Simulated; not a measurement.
# Sr4Zn4As6, r2SCAN: a self-consistent calculation at fixed positions

Program: an electronic-structure code (development build), plane waves with its own PAW datasets. The cell matches entry 4328428 of the Crystallography Open Database, at 1.021 times its volume per atom.

## Input

Lengths are in Å, energies in eV and positions fractional. Keys for the starting density, mixing and convergence are left out.

```yaml
crystal:
  lattice:
    - [8.16326977, 2.15280308, 0.0]
    - [8.16326977, -2.15280308, 0.0]
    - [7.12260897, 0.0, -9.7065467]
  atoms:
    - { symbol: Sr, position: [0.26694, 0.26694, 0.33591] }
    - { symbol: Sr, position: [0.73306, 0.73306, 0.66409] }
    - { symbol: Sr, position: [0.39248, 0.39248, 0.95179] }
    - { symbol: Sr, position: [0.60752, 0.60752, 0.04821] }
    - { symbol: Zn, position: [0.03802, 0.03802, 0.68568] }
    - { symbol: Zn, position: [0.96198, 0.96198, 0.31432] }
    - { symbol: Zn, position: [0.4113, 0.4113, 0.6511] }
    - { symbol: Zn, position: [0.5887, 0.5887, 0.3489] }
    - { symbol: As, position: [0.07517, 0.07517, 0.87533] }
    - { symbol: As, position: [0.92483, 0.92483, 0.12467] }
    - { symbol: As, position: [0.15194, 0.15194, 0.20274] }
    - { symbol: As, position: [0.84806, 0.84806, 0.79726] }
    - { symbol: As, position: [0.3892, 0.3892, 0.45814] }
    - { symbol: As, position: [0.6108, 0.6108, 0.54186] }
kpoints:
  mp_grid: { grid: [5, 5, 2], shift: [0.0, 0.0, 0.0] }
magnetization:
  spin_polarized: false
scf:
  occupations: { method: cold, width: 0.1185 }
  lower_state_search: "off"
hamiltonian:
  pseudopotentials: { kind: paw }
  xc: r2scan
basis:
  ecutwfc: 500
```

## Result

- Free energy: -56723.9466 eV per cell, -4051.7105 eV per atom (its zero depends on the PAW datasets)
- Energy extrapolated to zero smearing: -56723.9466 eV per cell
- Valence electrons: 178
- k-points at the start of the run: 18
- Spin: not polarised

Electrons near each atom are the smooth valence density's integral over a sphere (radii in Å: Sr 1.40, Zn 1.40, As 1.40). The spheres may overlap, only waves up to 11 Å⁻¹ are summed, and the values aren't ionic charges.

| Atom | Electrons |
|---|---|
| Sr 1 | 8.06 |
| Sr 2 | 8.06 |
| Sr 3 | 8.02 |
| Sr 4 | 8.02 |
| Zn 5 | 11.24 |
| Zn 6 | 11.24 |
| Zn 7 | 11.21 |
| Zn 8 | 11.21 |
| As 9 | 14.14 |
| As 10 | 14.14 |
| As 11 | 14.22 |
| As 12 | 14.22 |
| As 13 | 14.23 |
| As 14 | 14.23 |

Long-wave Fourier components of the smooth valence density, as its integral over the cell times exp(-iG·r), in electrons:

| h k l | d, Å | Re | Im |
|---|---|---|---|
| 0 0 1 | 9.707 | -13.4 | 0.00 |
| 1 1 1 | 8.117 | -8.19 | 0.00 |
| 1 1 0 | 6.582 | 28.5 | 0.00 |
| 1 1 2 | 5.924 | -0.77 | 0.00 |
| 0 0 2 | 4.853 | -14.9 | 0.00 |
| 1 1 -1 | 4.376 | 10.2 | 0.00 |
| 0 1 0 | 4.092 | 8.14 | 0.00 |
| 1 0 0 | 4.092 | 8.14 | 0.00 |
| 2 2 2 | 4.058 | 9.14 | 0.00 |
| 0 1 1 | 4.047 | 19.6 | 0.00 |
| 1 0 1 | 4.047 | 19.6 | 0.00 |
| 1 1 3 | 3.983 | 34.2 | 0.00 |
| 2 2 1 | 3.895 | 25.5 | 0.00 |
| 2 2 3 | 3.610 | 35.2 | 0.00 |

This state isn't known to be the ground state.
